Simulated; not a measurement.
# Tl2Se4Al2, PBE: a self-consistent calculation at fixed positions

Program: an electronic-structure code (development build), plane waves with its own PAW datasets. The cell is strained, with displaced atoms. It was generated, and needn't be a real material.

## Input

Lengths are in Å, energies in eV and positions fractional. Keys for the starting density, mixing and convergence are left out.

```yaml
crystal:
  lattice:
    - [0.072815, 0.045444, 6.396524]
    - [4.128957, -4.074481, 3.215855]
    - [4.02464, 4.04298, -3.122249]
  atoms:
    - { symbol: Tl, position: [0.269962, 0.986633, 0.015826] }
    - { symbol: Tl, position: [0.757108, 0.008681, 0.011781] }
    - { symbol: Se, position: [0.649351, 0.505352, 0.820654] }
    - { symbol: Se, position: [0.170217, 0.170206, 0.495926] }
    - { symbol: Se, position: [0.315405, 0.486226, 0.177388] }
    - { symbol: Se, position: [0.811669, 0.860435, 0.49494] }
    - { symbol: Al, position: [0.762872, 0.48466, 0.503506] }
    - { symbol: Al, position: [0.256637, 0.498517, 0.495624] }
kpoints:
  mp_grid: { grid: [4, 3, 3], shift: [0.0, 0.5, 0.5] }
magnetization:
  spin_polarized: false
scf:
  occupations: { method: fermi_dirac }
  lower_state_search: "off"
hamiltonian:
  pseudopotentials: { kind: paw }
  xc: pbe
basis:
  ecutwfc: 420
```

## Result

- Free energy: -45844.9341 eV per cell, -5730.6168 eV per atom (its zero depends on the PAW datasets)
- Energy extrapolated to zero smearing: -45844.9321 eV per cell
- Valence electrons: 96
- k-points at the start of the run: 19
- Spin: not polarised

Electrons near each atom are the smooth valence density's integral over a sphere (radii in Å: Tl 1.40, Se 1.40, Al 1.40). The spheres may overlap, only waves up to 11 Å⁻¹ are summed, and the values aren't ionic charges.

| Atom | Electrons |
|---|---|
| Tl 1 | 11.17 |
| Tl 2 | 11.15 |
| Se 3 | 15.08 |
| Se 4 | 15.05 |
| Se 5 | 15.10 |
| Se 6 | 14.93 |
| Al 7 | 1.99 |
| Al 8 | 2.23 |

Long-wave Fourier components of the smooth valence density, as its integral over the cell times exp(-iG·r), in electrons:

| h k l | d, Å | Re | Im |
|---|---|---|---|
| 0 1 0 | 5.791 | 5.08 | -2.16 |
| 0 0 1 | 5.745 | 1.40 | -2.58 |
| 1 1 0 | 5.088 | -1.08 | 2.23 |
| 1 0 0 | 5.069 | -2.57 | -0.79 |
| 1 1 -1 | 4.999 | -2.28 | -3.18 |
| 1 0 -1 | 4.976 | 3.02 | 1.29 |
| 0 1 -1 | 4.081 | -4.10 | 3.48 |
| 0 1 1 | 4.076 | -6.75 | -0.59 |
| 2 1 -1 | 3.197 | 28.8 | 6.27 |
| 1 1 1 | 3.197 | 34.3 | 3.12 |
| 1 2 0 | 3.195 | -29.9 | 1.50 |
| 1 0 1 | 3.194 | -33.0 | -3.31 |
| 1 -1 0 | 3.181 | 32.9 | 4.70 |
| 1 2 -1 | 3.174 | 38.7 | -1.29 |

This state isn't known to be the ground state.
